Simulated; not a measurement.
# Cd2Br2Cu, a composed functional: a self-consistent calculation at fixed positions

Program: an electronic-structure code (development build), plane waves with its own PAW datasets. The cell is a crystal's, with a point defect. It was generated, and needn't be a real material.

## Input

Lengths are in Å, energies in eV and positions fractional. Keys for the starting density, mixing and convergence are left out.

```yaml
crystal:
  lattice:
    - [0.0708, 4.663664, 0.152727]
    - [4.463841, 0.0708, -0.090888]
    - [2.375799, 2.184945, -5.765297]
  atoms:
    - { symbol: Cd, position: [0.120434, 0.11314, 0.774589], spin: 0.0 }
    - { symbol: Cd, position: [0.891903, 0.876858, 0.227048], spin: 0.0 }
    - { symbol: Br, position: [0.349082, 0.353442, 0.305018], spin: 0.0 }
    - { symbol: Br, position: [0.654026, 0.648836, 0.694525], spin: 0.0 }
    - { symbol: Cu, position: [0.176613, 0.825563, 0.481689], spin: 1.0 }
kpoints:
  mp_grid: { grid: [2, 3, 2], shift: [0, 0, 0] }
magnetization:
  spin_polarized: true
scf:
  occupations: { method: fermi_dirac, width: 0.1313 }
hamiltonian:
  pseudopotentials: { kind: paw }
  xc: { preset: r2scan0, exx: 0.271 }
basis:
  ecutwfc: 500
```

## Result

The hybrid ran on the mesh above. Its free energy and density were then corrected to a 4×5×3 mesh, by adding the change that an r2SCAN run showed between the two meshes.

- Free energy: -28749.3185 eV per cell, -5749.8637 eV per atom (its zero depends on the PAW datasets)
- Valence electrons: 73
- k-points at the start of the run: 8
- Spin: collinear, with every site's spin moment under 0.01 μB

Electrons near each atom are the smooth valence density's integral over a sphere (radii in Å: Cd 1.40, Br 1.40, Cu 1.40). The spheres may overlap, only waves up to 11 Å⁻¹ are summed, and the values aren't ionic charges.

| Atom | Electrons |
|---|---|
| Cd 1 | 18.73 |
| Cd 2 | 18.78 |
| Br 3 | 6.21 |
| Br 4 | 6.14 |
| Cu 5 | 18.82 |

Long-wave Fourier components of the smooth valence density, as its integral over the cell times exp(-iG·r), in electrons:

| h k l | d, Å | Re | Im |
|---|---|---|---|
| 0 0 1 | 5.784 | -15.7 | -2.04 |
| 1 0 0 | 4.419 | 26.7 | -15.8 |
| 1 0 1 | 4.224 | 10.4 | 12.8 |
| 0 1 1 | 4.219 | 14.3 | -14.7 |
| 0 1 0 | 4.106 | 25.7 | 15.3 |
| 1 1 1 | 3.274 | 20.0 | -2.01 |
| 1 -1 0 | 3.168 | 25.3 | -14.1 |
| 1 0 -1 | 3.069 | -13.8 | 14.3 |
| 0 1 2 | 2.977 | -4.44 | 13.8 |
| 0 0 2 | 2.892 | -15.0 | 3.55 |
| 1 0 2 | 2.879 | 0.57 | -10.4 |
| 1 1 0 | 2.869 | 15.7 | -0.18 |
| 1 -1 -1 | 2.869 | 12.4 | 10.2 |
| 0 1 -1 | 2.860 | -17.4 | -12.4 |

This state isn't known to be the ground state.
